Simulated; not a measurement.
# PbHgW6, LDA: a self-consistent calculation at fixed positions

Program: an electronic-structure code (development build), plane waves with its own PAW datasets. The cell is a known structure type with other elements put in, at an estimated volume. It was generated, and needn't be a real material.

## Input

Lengths are in Å, energies in eV and positions fractional. Keys for the starting density, mixing and convergence are left out.

```yaml
crystal:
  lattice:
    - [2.93137051, 5.07727975, 0.0]
    - [-2.93137051, 5.07727975, 0.0]
    - [0.0, -3.38484986, 5.25133868]
  atoms:
    - { symbol: Pb, position: [0.5, 0.5, 0.5] }
    - { symbol: Hg, position: [0.0, 0.0, 0.0] }
    - { symbol: W, position: [0.239, 0.619, 0.76], spin: 1, spin_axis: [0.6276, 0.36203, -0.68924] }
    - { symbol: W, position: [0.902, 0.239, 0.76], spin: 1, spin_axis: [0.77657, 0.45278, -0.4381] }
    - { symbol: W, position: [0.619, 0.902, 0.76], spin: 1, spin_axis: [0.5041, 0.62413, -0.59695] }
    - { symbol: W, position: [0.761, 0.381, 0.24], spin: 1, spin_axis: [0.35001, -0.81499, -0.46183] }
    - { symbol: W, position: [0.098, 0.761, 0.24], spin: 1, spin_axis: [-0.36038, -0.90264, 0.23532] }
    - { symbol: W, position: [0.381, 0.098, 0.24], spin: 1, spin_axis: [-0.86136, -0.12548, -0.49225] }
kpoints:
  mp_grid: { grid: [4, 4, 4], shift: [0.0, 0.0, 0.5] }
magnetization:
  noncollinear: true
  spin_orbit: false
scf:
  occupations: { method: fermi_dirac }
hamiltonian:
  pseudopotentials: { kind: paw }
  xc: lda
basis:
  ecutwfc: 420
```

## Result

- Free energy: -85869.6172 eV per cell, -10733.7021 eV per atom (its zero depends on the PAW datasets)
- Energy extrapolated to zero smearing: -85869.4932 eV per cell
- Valence electrons: 118
- k-points at the start of the run: 64
- Spin: spinor wavefunctions, with every site's spin moment under 0.01 μB

Electrons near each atom are the smooth valence density's integral over a sphere (radii in Å: Pb 1.40, Hg 1.40, W 1.40). The spheres may overlap, only waves up to 11 Å⁻¹ are summed, and the values aren't ionic charges.

| Atom | Electrons |
|---|---|
| Pb 1 | 13.65 |
| Hg 2 | 21.13 |
| W 3 | 12.69 |
| W 4 | 12.69 |
| W 5 | 12.69 |
| W 6 | 12.69 |
| W 7 | 12.69 |
| W 8 | 12.69 |

Long-wave Fourier components of the smooth valence density, as its integral over the cell times exp(-iG·r), in electrons:

| h k l | d, Å | Re | Im |
|---|---|---|---|
| 0 0 1 | 5.251 | 9.92 | 0.00 |
| 0 1 0 | 4.832 | 8.90 | 0.00 |
| 1 0 0 | 4.832 | 8.90 | 0.00 |
| 1 1 -1 | 4.832 | 8.90 | 0.00 |
| 1 1 0 | 4.268 | 30.8 | 0.00 |
| 0 1 -1 | 4.268 | 30.8 | 0.00 |
| 1 0 -1 | 4.268 | 30.8 | 0.00 |
| 0 1 1 | 3.112 | 16.6 | 0.00 |
| 1 0 1 | 3.112 | 16.6 | 0.00 |
| 1 1 -2 | 3.112 | 16.6 | 0.00 |
| 1 -1 0 | 2.931 | -1.21 | 0.00 |
| 1 2 -1 | 2.931 | -1.21 | 0.00 |
| 2 1 -1 | 2.931 | -1.21 | 0.00 |
| 1 1 1 | 2.677 | 3.08 | 0.00 |

This state isn't known to be the ground state.
